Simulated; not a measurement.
# Si2Ru3Er, PBE: a self-consistent calculation at fixed positions

Program: an electronic-structure code (development build), plane waves with its own PAW datasets. The cell is a known structure type with other elements put in, then strained and with its atoms displaced. It was generated, and needn't be a real material.

## Input

Lengths are in Å, energies in eV and positions fractional. Keys for the starting density, mixing and convergence are left out.

```yaml
crystal:
  lattice:
    - [3.039271, 5.013757, 0.05881]
    - [-2.680769, 4.806776, 0.038213]
    - [0.011367, 0.030913, 3.250274]
  atoms:
    - { symbol: Si, position: [0.315462, 0.33529, 0.02405] }
    - { symbol: Si, position: [0.663656, 0.692437, 0.013543] }
    - { symbol: Ru, position: [0.505578, 0.486639, 0.504009] }
    - { symbol: Ru, position: [0.49474, 0.008107, 0.497314] }
    - { symbol: Ru, position: [0.001876, 0.495891, 0.51034] }
    - { symbol: Er, position: [0.996031, 0.999708, 0.011523] }
kpoints:
  mp_grid: { grid: [4, 4, 6], shift: [0.5, 0.5, 0.5] }
magnetization:
  spin_polarized: false
scf:
  occupations: { method: fermi_dirac }
  lower_state_search: "off"
hamiltonian:
  pseudopotentials: { kind: paw }
  xc: pbe
basis:
  ecutwfc: 420
```

## Result

- Free energy: -30996.1557 eV per cell, -5166.0259 eV per atom (its zero depends on the PAW datasets)
- Energy extrapolated to zero smearing: -30995.8261 eV per cell
- Valence electrons: 78
- k-points at the start of the run: 48
- Spin: not polarised

Electrons near each atom are the smooth valence density's integral over a sphere (radii in Å: Si 1.40, Ru 1.40, Er 1.40). The spheres may overlap, only waves up to 11 Å⁻¹ are summed, and the values aren't ionic charges.

| Atom | Electrons |
|---|---|
| Si 1 | 4.71 |
| Si 2 | 4.50 |
| Ru 3 | 15.50 |
| Ru 4 | 15.86 |
| Ru 5 | 15.62 |
| Er 6 | 19.98 |

Long-wave Fourier components of the smooth valence density, as its integral over the cell times exp(-iG·r), in electrons:

| h k l | d, Å | Re | Im |
|---|---|---|---|
| 1 0 0 | 5.096 | 2.88 | 0.16 |
| 1 1 0 | 4.900 | 2.21 | 1.26 |
| 0 1 0 | 4.784 | 3.15 | -1.87 |
| 0 0 1 | 3.250 | -13.2 | -0.72 |
| 2 1 0 | 2.928 | 6.68 | 0.82 |
| 1 -1 0 | 2.854 | 6.46 | -0.87 |
| 1 0 1 | 2.759 | 21.8 | 0.02 |
| 1 2 0 | 2.751 | 6.33 | -0.02 |
| 1 1 1 | 2.732 | 21.6 | -1.13 |
| 1 0 -1 | 2.721 | 21.7 | 0.76 |
| 0 1 1 | 2.693 | 21.4 | -0.34 |
| 1 1 -1 | 2.685 | 21.1 | 0.95 |
| 0 1 -1 | 2.683 | 21.4 | 3.28 |
| 2 0 0 | 2.548 | 36.6 | 0.32 |

This state isn't known to be the ground state.
